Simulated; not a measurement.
# SnF2N2H4, PBE: a self-consistent calculation at fixed positions

Program: an electronic-structure code (development build), plane waves with its own PAW datasets. The cell matches entry 1519014 of the Crystallography Open Database, at 0.997 times its volume per atom.

## Input

Lengths are in Å, energies in eV and positions fractional. Keys for the starting density, mixing and convergence are left out.

```yaml
crystal:
  lattice:
    - [0.0, 3.25603, 0.0]
    - [5.35856, -1.628015, 0.0]
    - [1.368228, 0.0, -4.863408]
  atoms:
    - { symbol: Sn, position: [0.0, 0.0, 0.0] }
    - { symbol: F, position: [0.8812, 0.7624, 0.7537] }
    - { symbol: F, position: [0.1188, 0.2376, 0.2463] }
    - { symbol: "N", position: [0.6067, 0.2134, 0.7706] }
    - { symbol: "N", position: [0.3933, 0.7866, 0.2294] }
    - { symbol: H, position: [0.61, 0.22, 0.566] }
    - { symbol: H, position: [0.39, 0.78, 0.434] }
    - { symbol: H, position: [0.701, 0.402, 0.7762] }
    - { symbol: H, position: [0.299, 0.598, 0.2238] }
kpoints:
  mp_grid: { grid: [6, 4, 4], shift: [0.5, 0.0, 0.0] }
magnetization:
  spin_polarized: false
scf:
  occupations: { method: fermi_dirac }
  lower_state_search: "off"
hamiltonian:
  pseudopotentials: { kind: paw }
  xc: pbe
basis:
  ecutwfc: 420
```

## Result

- Free energy: -8475.5156 eV per cell, -941.7240 eV per atom (its zero depends on the PAW datasets)
- Energy extrapolated to zero smearing: -8475.5156 eV per cell
- Valence electrons: 42
- k-points at the start of the run: 48
- Spin: not polarised

Electrons near each atom are the smooth valence density's integral over a sphere (radii in Å: Sn 1.40, F 0.96, N 1.02, H 0.66). The spheres may overlap, only waves up to 11 Å⁻¹ are summed, and the values aren't ionic charges.

| Atom | Electrons |
|---|---|
| Sn 1 | 12.71 |
| F 2 | 6.72 |
| F 3 | 6.72 |
| N 4 | 5.37 |
| N 5 | 5.37 |
| H 6 | 0.93 |
| H 7 | 0.93 |
| H 8 | 0.95 |
| H 9 | 0.95 |

Long-wave Fourier components of the smooth valence density, as its integral over the cell times exp(-iG·r), in electrons:

| h k l | d, Å | Re | Im |
|---|---|---|---|
| 0 1 0 | 5.158 | 13.2 | 0.00 |
| 0 0 1 | 4.863 | 11.1 | 0.00 |
| 0 1 1 | 4.143 | 6.88 | 0.00 |
| 0 1 -1 | 3.140 | 11.3 | 0.00 |
| 1 0 0 | 3.105 | 9.70 | 0.00 |
| 1 -1 0 | 3.105 | 9.70 | 0.00 |
| 1 0 1 | 2.720 | -4.64 | 0.00 |
| 1 -1 -1 | 2.720 | -4.64 | 0.00 |
| 0 2 1 | 2.587 | 7.50 | 0.00 |
| 0 2 0 | 2.579 | -8.93 | 0.00 |
| 1 0 -1 | 2.525 | 18.5 | 0.00 |
| 1 -1 1 | 2.525 | 18.5 | 0.00 |
| 0 1 2 | 2.473 | 6.12 | 0.00 |
| 0 0 2 | 2.432 | -8.71 | 0.00 |

This state isn't known to be the ground state.
